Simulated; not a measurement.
# Te4Ce2Ni2, PBE: a self-consistent calculation at fixed positions

Program: an electronic-structure code (development build), plane waves with its own PAW datasets. The cell is a known structure type with other elements put in, then strained and with its atoms displaced. It was generated, and needn't be a real material.

## Input

Lengths are in Å, energies in eV and positions fractional. Keys for the starting density, mixing and convergence are left out.

```yaml
crystal:
  lattice:
    - [4.744334, -0.075005, 0.027531]
    - [2.520388, -9.542632, 0.015374]
    - [-0.027279, 0.000807, -4.657654]
  atoms:
    - { symbol: Te, position: [0.447719, 0.095372, 0.752318] }
    - { symbol: Te, position: [0.520665, 0.92707, 0.260965] }
    - { symbol: Ce, position: [0.129536, 0.784959, 0.764414] }
    - { symbol: Ce, position: [0.87903, 0.222216, 0.254426] }
    - { symbol: Te, position: [0.760869, 0.506599, 0.729831] }
    - { symbol: Te, position: [0.253892, 0.506136, 0.254794] }
    - { symbol: Ni, position: [0.340604, 0.363702, 0.766944] }
    - { symbol: Ni, position: [0.701316, 0.618534, 0.254877] }
kpoints:
  mp_grid: { grid: [4, 2, 4], shift: [0.0, 0.5, 0.0] }
magnetization:
  spin_polarized: false
scf:
  occupations: { method: fermi_dirac }
  lower_state_search: "off"
hamiltonian:
  pseudopotentials: { kind: paw }
  xc: pbe
basis:
  ecutwfc: 420
```

## Result

- Free energy: -52753.8059 eV per cell, -6594.2257 eV per atom (its zero depends on the PAW datasets)
- Energy extrapolated to zero smearing: -52753.4597 eV per cell
- Valence electrons: 124
- k-points at the start of the run: 16
- Spin: not polarised

Electrons near each atom are the smooth valence density's integral over a sphere (radii in Å: Te 1.40, Ce 1.40, Ni 1.38). The spheres may overlap, only waves up to 11 Å⁻¹ are summed, and the values aren't ionic charges.

| Atom | Electrons |
|---|---|
| Te 1 | 14.22 |
| Te 2 | 14.17 |
| Ce 3 | 9.24 |
| Ce 4 | 9.24 |
| Te 5 | 14.21 |
| Te 6 | 14.21 |
| Ni 7 | 17.58 |
| Ni 8 | 17.68 |

Long-wave Fourier components of the smooth valence density, as its integral over the cell times exp(-iG·r), in electrons:

| h k l | d, Å | Re | Im |
|---|---|---|---|
| 0 1 0 | 9.502 | -24.2 | -2.08 |
| 0 2 0 | 4.751 | 21.9 | -3.20 |
| 0 0 1 | 4.657 | -0.94 | -0.18 |
| 1 1 0 | 4.636 | -23.0 | -0.44 |
| 1 0 0 | 4.568 | -26.2 | -0.95 |
| 0 1 -1 | 4.182 | -19.7 | -2.15 |
| 0 1 1 | 4.182 | 21.0 | -0.43 |
| 1 2 0 | 3.855 | 8.16 | 0.33 |
| 1 -1 0 | 3.740 | 4.50 | -7.96 |
| 0 2 -1 | 3.326 | 12.2 | 7.21 |
| 0 2 1 | 3.326 | -17.2 | -3.94 |
| 1 1 -1 | 3.304 | 18.8 | 3.06 |
| 1 0 -1 | 3.280 | -17.3 | -1.06 |
| 1 1 1 | 3.267 | -17.4 | 3.79 |

This state isn't known to be the ground state.
